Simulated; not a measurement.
# La2NiO4, r2SCAN +U: a self-consistent calculation at fixed positions

Program: an electronic-structure code (development build), plane waves with its own PAW datasets. The cell matches entry 2002192 of the Crystallography Open Database, at 1.019 times its volume per atom.

## Input

Lengths are in Å, energies in eV and positions fractional. Keys for the starting density, mixing and convergence are left out.

```yaml
crystal:
  lattice:
    - [-1.94690978, 1.94690978, 6.36356192]
    - [1.94690978, -1.94690978, 6.36356192]
    - [1.94690978, 1.94690978, -6.36356192]
  atoms:
    - { symbol: La, position: [0.3614, 0.3614, 0.0] }
    - { symbol: La, position: [0.6386, 0.6386, 0.0] }
    - { symbol: Ni, position: [0.0, 0.0, 0.0] }
    - { symbol: O, position: [0.5, 0.0, 0.5] }
    - { symbol: O, position: [0.0, 0.5, 0.5] }
    - { symbol: O, position: [0.177, 0.177, 0.0] }
    - { symbol: O, position: [0.823, 0.823, 0.0] }
kpoints:
  mp_grid: { grid: [5, 5, 6], shift: [0.0, 0.0, 0.5] }
magnetization:
  spin_polarized: true
scf:
  occupations: { method: fermi_dirac, width: 0.0152 }
hamiltonian:
  pseudopotentials: { kind: paw }
  xc: r2scan
  hubbard:
    projectors: all-electron-ortho-atomic
    sites: [{ species: Ni, l: d, u_eff: 6.38 }]
basis:
  ecutwfc: 500
```

## Result

- Free energy: -20658.0637 eV per cell, -2951.1520 eV per atom (its zero depends on the PAW datasets)
- Energy extrapolated to zero smearing: -20658.0637 eV per cell
- Valence electrons: 64
- k-points at the start of the run: 45
- Spin: collinear
- Total spin moment of the cell: about 2.0 μB

Electrons near each atom are the smooth valence density's integral over a sphere (radii in Å: La 1.40, Ni 1.38, O 0.95). The spheres may overlap, only waves up to 11 Å⁻¹ are summed, and the values aren't ionic charges. The spin moments are the program's own, from other spheres that don't overlap.

| Atom | Electrons | Spin moment, μB |
|---|---|---|
| La 1 | 8.14 | 0.00 |
| La 2 | 8.14 | 0.00 |
| Ni 3 | 18.06 | 1.73 |
| O 4 | 5.80 | 0.06 |
| O 5 | 5.80 | 0.06 |
| O 6 | 5.65 | 0.03 |
| O 7 | 5.65 | 0.03 |

Eigenvalues of the Hubbard occupation matrices (spin up; spin down):

- Ni 3 3d: 0.99 0.99 0.99 0.99 1.00; 0.09 0.14 0.99 0.99 0.99

Long-wave Fourier components of the smooth valence density, as its integral over the cell times exp(-iG·r), in electrons:

| h k l | d, Å | Re | Im |
|---|---|---|---|
| 1 1 -1 | 6.364 | 18.3 | 0.00 |
| 1 0 -1 | 3.724 | 12.1 | 0.00 |
| 0 1 0 | 3.724 | 12.1 | 0.00 |
| 0 1 -1 | 3.724 | 12.1 | 0.00 |
| 1 0 0 | 3.724 | 12.1 | 0.00 |
| 2 2 -2 | 3.182 | 12.6 | 0.00 |
| 2 1 -2 | 2.869 | 10.9 | 0.00 |
| 1 2 -2 | 2.869 | 10.9 | 0.00 |
| 2 1 -1 | 2.869 | 10.9 | 0.00 |
| 1 2 -1 | 2.869 | 10.9 | 0.00 |
| 0 0 1 | 2.753 | 19.8 | 0.00 |
| 1 -1 0 | 2.753 | 19.8 | 0.00 |
| 0 2 -1 | 2.527 | -1.64 | 0.00 |
| 1 1 -2 | 2.527 | -1.64 | 0.00 |

This state isn't known to be the ground state.
